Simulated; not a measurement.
# NaO3Fe2, PBE: a self-consistent calculation at fixed positions

Program: an electronic-structure code (development build), plane waves with its own PAW datasets. The cell matches entry 1529899 of the Crystallography Open Database, at 1.012 times its volume per atom.

## Input

Lengths are in Å, energies in eV and positions fractional. Keys for the starting density, mixing and convergence are left out.

```yaml
crystal:
  lattice:
    - [3.05884, 0.0, 0.0]
    - [-1.52942, 2.649033, 0.0]
    - [0.0, 0.0, 7.808222]
  atoms:
    - { symbol: Na, position: [0.0, 0.0, 0.5] }
    - { symbol: O, position: [0.33333, 0.66667, 0.665] }
    - { symbol: O, position: [0.66667, 0.33333, 0.335] }
    - { symbol: O, position: [0.0, 0.0, 0.0] }
    - { symbol: Fe, position: [0.33333, 0.66667, 0.1647], spin: 4, spin_axis: [0.24198, 0.24148, 0.93975] }
    - { symbol: Fe, position: [0.66667, 0.33333, 0.8353], spin: 4, spin_axis: [0.86897, 0.2374, 0.43419] }
kpoints:
  mp_grid: { grid: [7, 7, 3], shift: [0.0, 0.0, 0.5] }
magnetization:
  noncollinear: true
  spin_orbit: false
scf:
  occupations: { method: fermi_dirac, width: 0.0528 }
hamiltonian:
  pseudopotentials: { kind: paw }
  xc: pbe
basis:
  ecutwfc: 420
```

## Result

- Free energy: -12148.4699 eV per cell, -2024.7450 eV per atom (its zero depends on the PAW datasets)
- Energy extrapolated to zero smearing: -12148.4492 eV per cell
- Valence electrons: 59
- k-points at the start of the run: 20
- Spin: spinor wavefunctions
- Total spin moment of the cell: about (0.0, 0.0, 0.1) μB

Electrons near each atom are the smooth valence density's integral over a sphere (radii in Å: Na 1.40, O 0.95, Fe 1.40). The spheres may overlap, only waves up to 11 Å⁻¹ are summed, and the values aren't ionic charges. The spin moments are the program's own, under a smooth weight round each atom that overlaps its neighbours', so an atom can show some of a neighbour's spin and they needn't add up to the total.

| Atom | Electrons | Spin moment (x, y, z), μB |
|---|---|---|
| Na 1 | 8.91 | 0.00, 0.00, 0.00 |
| O 2 | 5.59 | 0.42, 0.00, -0.33 |
| O 3 | 5.59 | -0.41, 0.00, 0.34 |
| O 4 | 5.66 | 0.00, 0.00, 0.00 |
| Fe 5 | 15.25 | -2.75, 0.03, 2.25 |
| Fe 6 | 15.25 | 2.78, -0.01, -2.21 |

Long-wave Fourier components of the smooth valence density, as its integral over the cell times exp(-iG·r), in electrons:

| h k l | d, Å | Re | Im |
|---|---|---|---|
| 0 0 1 | 7.808 | 6.61 | 0.00 |
| 0 0 2 | 3.904 | -4.70 | 0.00 |
| 1 0 0 | 2.649 | -4.16 | 0.00 |
| 0 1 0 | 2.649 | -4.16 | 0.00 |
| 1 -1 0 | 2.649 | -4.16 | 0.00 |
| 0 0 3 | 2.603 | -14.8 | 0.00 |
| 0 1 1 | 2.509 | 3.76 | 0.00 |
| 0 1 -1 | 2.509 | -14.7 | 0.00 |
| 1 0 1 | 2.509 | -14.7 | 0.00 |
| 1 0 -1 | 2.509 | 3.76 | 0.00 |
| 1 -1 1 | 2.509 | 3.76 | 0.00 |
| 1 -1 -1 | 2.509 | -14.7 | 0.00 |
| 1 0 2 | 2.192 | -3.95 | 0.00 |
| 1 0 -2 | 2.192 | 34.1 | 0.00 |

This state isn't known to be the ground state.
